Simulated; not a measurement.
# Tl2Ni2F2Se6, PBE: a self-consistent calculation at fixed positions

Program: an electronic-structure code (development build), plane waves with its own PAW datasets. The cell is a known structure type with other elements put in, at an estimated volume. It was generated, and needn't be a real material.

## Input

Lengths are in Å, energies in eV and positions fractional. Keys for the starting density, mixing and convergence are left out.

```yaml
crystal:
  lattice:
    - [5.80511535, 3.39936145, 0.0]
    - [5.80511535, -3.39936145, 0.0]
    - [-1.83700119, -3.39936145, -6.82393178]
  atoms:
    - { symbol: Tl, position: [0.0527, 0.28499, 0.76771] }
    - { symbol: Tl, position: [0.9473, 0.71501, 0.23229] }
    - { symbol: Ni, position: [0.2386, 0.7614, 0.0], spin: 2.0 }
    - { symbol: Ni, position: [0.7614, 0.2386, 0.0], spin: 2.0 }
    - { symbol: F, position: [0.3787, 0.0303, 0.3484] }
    - { symbol: F, position: [0.6213, 0.9697, 0.6516] }
    - { symbol: Se, position: [0.42261, 0.2355, 0.18711] }
    - { symbol: Se, position: [0.57739, 0.7645, 0.81289] }
    - { symbol: Se, position: [0.99352, 0.80697, 0.67271] }
    - { symbol: Se, position: [0.52032, 0.67919, 0.32729] }
    - { symbol: Se, position: [0.00648, 0.19303, 0.32729] }
    - { symbol: Se, position: [0.47968, 0.32081, 0.67271] }
kpoints:
  mp_grid: { grid: [4, 3, 3], shift: [0.0, 0.5, 0.5] }
magnetization:
  spin_polarized: true
scf:
  occupations: { method: fermi_dirac }
hamiltonian:
  pseudopotentials: { kind: paw }
  xc: pbe
basis:
  ecutwfc: 420
```

## Result

- Free energy: -68991.6834 eV per cell, -5749.3069 eV per atom (its zero depends on the PAW datasets)
- Energy extrapolated to zero smearing: -68991.4918 eV per cell
- Valence electrons: 172
- k-points at the start of the run: 19
- Spin: collinear
- Total spin moment of the cell: about 0.8 μB

Electrons near each atom are the smooth valence density's integral over a sphere (radii in Å: Tl 1.40, Ni 1.38, F 0.96, Se 1.40). The spheres may overlap, only waves up to 11 Å⁻¹ are summed, and the values aren't ionic charges. The spin moments are the program's own, from other spheres that don't overlap.

| Atom | Electrons | Spin moment, μB |
|---|---|---|
| Tl 1 | 11.13 | 0.00 |
| Tl 2 | 11.13 | 0.00 |
| Ni 3 | 17.37 | 0.30 |
| Ni 4 | 17.37 | 0.30 |
| F 5 | 6.68 | 0.00 |
| F 6 | 6.68 | 0.00 |
| Se 7 | 14.73 | 0.01 |
| Se 8 | 14.73 | 0.01 |
| Se 9 | 14.81 | 0.02 |
| Se 10 | 14.81 | 0.02 |
| Se 11 | 14.81 | 0.02 |
| Se 12 | 14.81 | 0.02 |

Long-wave Fourier components of the smooth valence density, as its integral over the cell times exp(-iG·r), in electrons:

| h k l | d, Å | Re | Im |
|---|---|---|---|
| 0 0 1 | 6.824 | 12.6 | 0.00 |
| 0 1 0 | 5.629 | 10.6 | 0.00 |
| 1 0 -1 | 5.629 | 10.6 | 0.00 |
| 1 1 0 | 5.606 | 13.2 | 0.00 |
| 0 1 1 | 5.106 | -11.7 | 0.00 |
| 1 0 0 | 5.106 | -11.7 | 0.00 |
| 1 1 -1 | 5.018 | 36.6 | 0.00 |
| 1 1 1 | 3.866 | 9.17 | 0.00 |
| 0 1 -1 | 3.843 | 5.43 | 0.00 |
| 1 0 -2 | 3.843 | 5.43 | 0.00 |
| 0 0 2 | 3.412 | -32.9 | 0.00 |
| 1 -1 -1 | 3.399 | -24.9 | 0.00 |
| 0 1 2 | 3.369 | -9.05 | 0.00 |
| 1 0 1 | 3.369 | -9.04 | 0.00 |

This state isn't known to be the ground state.
